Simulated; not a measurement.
# Rb3Br6Sc, r2SCAN: a self-consistent calculation at fixed positions

Program: an electronic-structure code (development build), plane waves with its own PAW datasets. The cell is a slab in vacuum. It was generated, and needn't be a real material.

## Input

Lengths are in Å, energies in eV and positions fractional. Keys for the starting density, mixing and convergence are left out.

```yaml
crystal:
  lattice:
    - [7.802536, 0.0, 0.0]
    - [-3.888428, -6.802053, 0.0]
    - [0.0, 0.0, 18.391335]
  atoms:
    - { symbol: Rb, position: [0.216253, 0.740791, 0.039909] }
    - { symbol: Rb, position: [0.498459, 0.451497, 0.229654] }
    - { symbol: Rb, position: [0.166884, 0.747036, 0.309379] }
    - { symbol: Br, position: [0.709449, 0.277035, 0.051081] }
    - { symbol: Br, position: [0.158606, 0.235135, 0.033737] }
    - { symbol: Br, position: [0.026019, 0.990808, 0.203705] }
    - { symbol: Br, position: [0.529864, 0.954793, 0.209463] }
    - { symbol: Br, position: [0.78486, 0.895632, 0.057302] }
    - { symbol: Br, position: [0.044273, 0.422794, 0.226017] }
    - { symbol: Sc, position: [0.875606, 0.141083, 0.132696] }
kpoints:
  mp_grid: { grid: [3, 3, 1], shift: [0.0, 0.0, 0.0] }
magnetization:
  spin_polarized: false
scf:
  occupations: { method: gaussian, width: 0.0155 }
  lower_state_search: "off"
hamiltonian:
  pseudopotentials: { kind: paw }
  xc: r2scan
basis:
  ecutwfc: 500
```

## Result

- Free energy: -28746.9779 eV per cell, -2874.6978 eV per atom (its zero depends on the PAW datasets)
- Energy extrapolated to zero smearing: -28746.9779 eV per cell
- Valence electrons: 80
- k-points at the start of the run: 5
- Spin: not polarised

Electrons near each atom are the smooth valence density's integral over a sphere (radii in Å: Rb 1.40, Br 1.40, Sc 1.40). The spheres may overlap, only waves up to 11 Å⁻¹ are summed, and the values aren't ionic charges.

| Atom | Electrons |
|---|---|
| Rb 1 | 7.42 |
| Rb 2 | 7.43 |
| Rb 3 | 7.54 |
| Br 4 | 6.14 |
| Br 5 | 6.15 |
| Br 6 | 6.23 |
| Br 7 | 6.14 |
| Br 8 | 6.35 |
| Br 9 | 6.24 |
| Sc 10 | 9.99 |

Long-wave Fourier components of the smooth valence density, as its integral over the cell times exp(-iG·r), in electrons:

| h k l | d, Å | Re | Im |
|---|---|---|---|
| 0 0 1 | 18.391 | 38.4 | -52.9 |
| 0 0 2 | 9.196 | -8.94 | -30.2 |
| 0 1 0 | 6.802 | 9.32 | -4.13 |
| 1 0 0 | 6.774 | 13.5 | -1.76 |
| 1 -1 0 | 6.763 | -6.89 | 12.5 |
| 0 1 1 | 6.380 | 7.33 | -13.6 |
| 0 1 -1 | 6.380 | 10.4 | -3.82 |
| 1 0 1 | 6.356 | 6.02 | -2.16 |
| 1 0 -1 | 6.356 | 9.04 | 13.3 |
| 1 -1 1 | 6.347 | 7.58 | 15.3 |
| 1 -1 -1 | 6.347 | -8.07 | 6.51 |
| 0 0 3 | 6.130 | 1.36 | -0.62 |
| 0 1 2 | 5.469 | -8.01 | -13.0 |
| 0 1 -2 | 5.469 | 15.3 | 7.73 |

This state isn't known to be the ground state.
